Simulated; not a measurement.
# O6CoReSr2, PBE: a self-consistent calculation at fixed positions

Program: an electronic-structure code (development build), plane waves with its own PAW datasets. The cell is strained, with displaced atoms. It was generated, and needn't be a real material.

## Input

Lengths are in Å, energies in eV and positions fractional. Keys for the starting density, mixing and convergence are left out.

```yaml
crystal:
  lattice:
    - [-0.007672, 5.448346, 0.023321]
    - [5.495225, -0.007672, -0.000238]
    - [2.743946, 2.70367, -3.90479]
  atoms:
    - { symbol: O, position: [0.219082, 0.313884, 0.007296] }
    - { symbol: O, position: [0.289385, 0.773802, 0.994147] }
    - { symbol: O, position: [0.773303, 0.729577, 0.982845] }
    - { symbol: O, position: [0.722285, 0.242483, 0.985093] }
    - { symbol: Co, position: [0.993577, 0.007492, 0.006064] }
    - { symbol: Re, position: [0.482494, 0.496433, 0.023194] }
    - { symbol: Sr, position: [0.73287, 0.251721, 0.485665] }
    - { symbol: Sr, position: [0.249271, 0.76187, 0.492556] }
    - { symbol: O, position: [0.247012, 0.242785, 0.497095] }
    - { symbol: O, position: [0.739313, 0.737647, 0.528515] }
kpoints:
  mp_grid: { grid: [4, 4, 5], shift: [0.5, 0.5, 0.0] }
magnetization:
  spin_polarized: true
scf:
  occupations: { method: fermi_dirac }
hamiltonian:
  pseudopotentials: { kind: paw }
  xc: pbe
basis:
  ecutwfc: 420
```

## Result

- Free energy: -26492.4482 eV per cell, -2649.2448 eV per atom (its zero depends on the PAW datasets)
- Energy extrapolated to zero smearing: -26492.3999 eV per cell
- Valence electrons: 88
- k-points at the start of the run: 40
- Spin: collinear
- Total spin moment of the cell: about 2.0 μB

Electrons near each atom are the smooth valence density's integral over a sphere (radii in Å: O 0.95, Co 1.39, Re 1.40, Sr 1.40). The spheres may overlap, only waves up to 11 Å⁻¹ are summed, and the values aren't ionic charges. The spin moments are the program's own, from other spheres that don't overlap.

| Atom | Electrons | Spin moment, μB |
|---|---|---|
| O 1 | 5.84 | 0.02 |
| O 2 | 5.81 | 0.02 |
| O 3 | 5.78 | 0.03 |
| O 4 | 5.76 | 0.04 |
| Co 5 | 16.96 | 2.15 |
| Re 6 | 15.26 | -0.16 |
| Sr 7 | 8.10 | 0.00 |
| Sr 8 | 8.08 | 0.00 |
| O 9 | 5.80 | 0.03 |
| O 10 | 5.76 | 0.04 |

Long-wave Fourier components of the smooth valence density, as its integral over the cell times exp(-iG·r), in electrons:

| h k l | d, Å | Re | Im |
|---|---|---|---|
| 0 1 1 | 4.499 | -0.17 | 0.45 |
| 0 1 0 | 4.498 | 2.14 | -0.58 |
| 1 0 0 | 4.491 | 2.30 | -0.43 |
| 1 0 1 | 4.455 | 2.29 | 0.54 |
| 0 0 1 | 3.916 | 22.0 | -1.02 |
| 1 -1 0 | 3.874 | 21.0 | 2.02 |
| 1 1 1 | 3.864 | 21.7 | -0.90 |
| 1 -1 -1 | 2.763 | 17.8 | 4.34 |
| 1 1 0 | 2.759 | 18.7 | 0.36 |
| 0 2 1 | 2.748 | 20.8 | -0.11 |
| 1 -1 1 | 2.746 | 18.3 | 3.22 |
| 1 1 2 | 2.742 | 18.5 | 0.31 |
| 2 0 1 | 2.724 | 19.8 | 1.97 |
| 1 0 -1 | 2.362 | 6.64 | -0.50 |

This state isn't known to be the ground state.
